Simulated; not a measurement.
# BaFe2Tl2, a composed functional: a self-consistent calculation at fixed positions

Program: an electronic-structure code (development build), plane waves with its own PAW datasets. The cell is a known structure type with other elements put in, at an estimated volume. It was generated, and needn't be a real material.

## Input

Lengths are in Å, energies in eV and positions fractional. Keys for the starting density, mixing and convergence are left out.

```yaml
crystal:
  lattice:
    - [-2.972069, 2.951263, 0.0]
    - [0.0, 2.951263, 6.860868]
    - [2.972069, 2.951263, 0.0]
  atoms:
    - { symbol: Ba, position: [0.0, 0.0, 0.0] }
    - { symbol: Fe, position: [0.75, 0.5, 0.25] }
    - { symbol: Fe, position: [0.25, 0.5, 0.75] }
    - { symbol: Tl, position: [0.64583, 0.70834, 0.64583] }
    - { symbol: Tl, position: [0.35417, 0.29166, 0.35417] }
kpoints:
  mp_grid: { grid: [5, 3, 5], shift: [0.5, 0.5, 0.5] }
magnetization:
  spin_polarized: false
scf:
  occupations: { method: fermi_dirac }
  lower_state_search: "off"
hamiltonian:
  pseudopotentials: { kind: paw }
  xc:
    exchange: { pbe: { weight: 1.0, kappa: 0.832, mu: 0.2066 } }
    correlation: { pbe: { weight: 1.0, beta: 0.0538 } }
basis:
  ecutwfc: 420
```

## Result

- Free energy: -37764.1838 eV per cell, -7552.8368 eV per atom (its zero depends on the PAW datasets)
- Energy extrapolated to zero smearing: -37763.9953 eV per cell
- Valence electrons: 68
- k-points at the start of the run: 24
- Spin: not polarised

Electrons near each atom are the smooth valence density's integral over a sphere (radii in Å: Ba 1.40, Fe 1.40, Tl 1.40). The spheres may overlap, only waves up to 11 Å⁻¹ are summed, and the values aren't ionic charges.

| Atom | Electrons |
|---|---|
| Ba 1 | 7.37 |
| Fe 2 | 15.64 |
| Fe 3 | 15.64 |
| Tl 4 | 11.62 |
| Tl 5 | 11.62 |

Long-wave Fourier components of the smooth valence density, as its integral over the cell times exp(-iG·r), in electrons:

| h k l | d, Å | Re | Im |
|---|---|---|---|
| 0 1 0 | 6.861 | -27.9 | 0.00 |
| 0 0 1 | 4.006 | -5.69 | 0.00 |
| 0 1 1 | 4.006 | -5.69 | 0.00 |
| 1 0 0 | 4.006 | -5.69 | 0.00 |
| 1 1 0 | 4.006 | -5.69 | 0.00 |
| 0 2 0 | 3.430 | 15.0 | 0.00 |
| 0 1 -1 | 3.089 | 16.6 | 0.00 |
| 0 2 1 | 3.089 | 16.6 | 0.00 |
| 1 2 0 | 3.089 | 16.6 | 0.00 |
| 1 -1 0 | 3.089 | 16.6 | 0.00 |
| 1 0 -1 | 2.972 | -5.71 | 0.00 |
| 1 1 1 | 2.951 | -5.76 | 0.00 |
| 1 1 -1 | 2.727 | 21.3 | 0.00 |
| 1 -1 -1 | 2.727 | 21.3 | 0.00 |

This state isn't known to be the ground state.
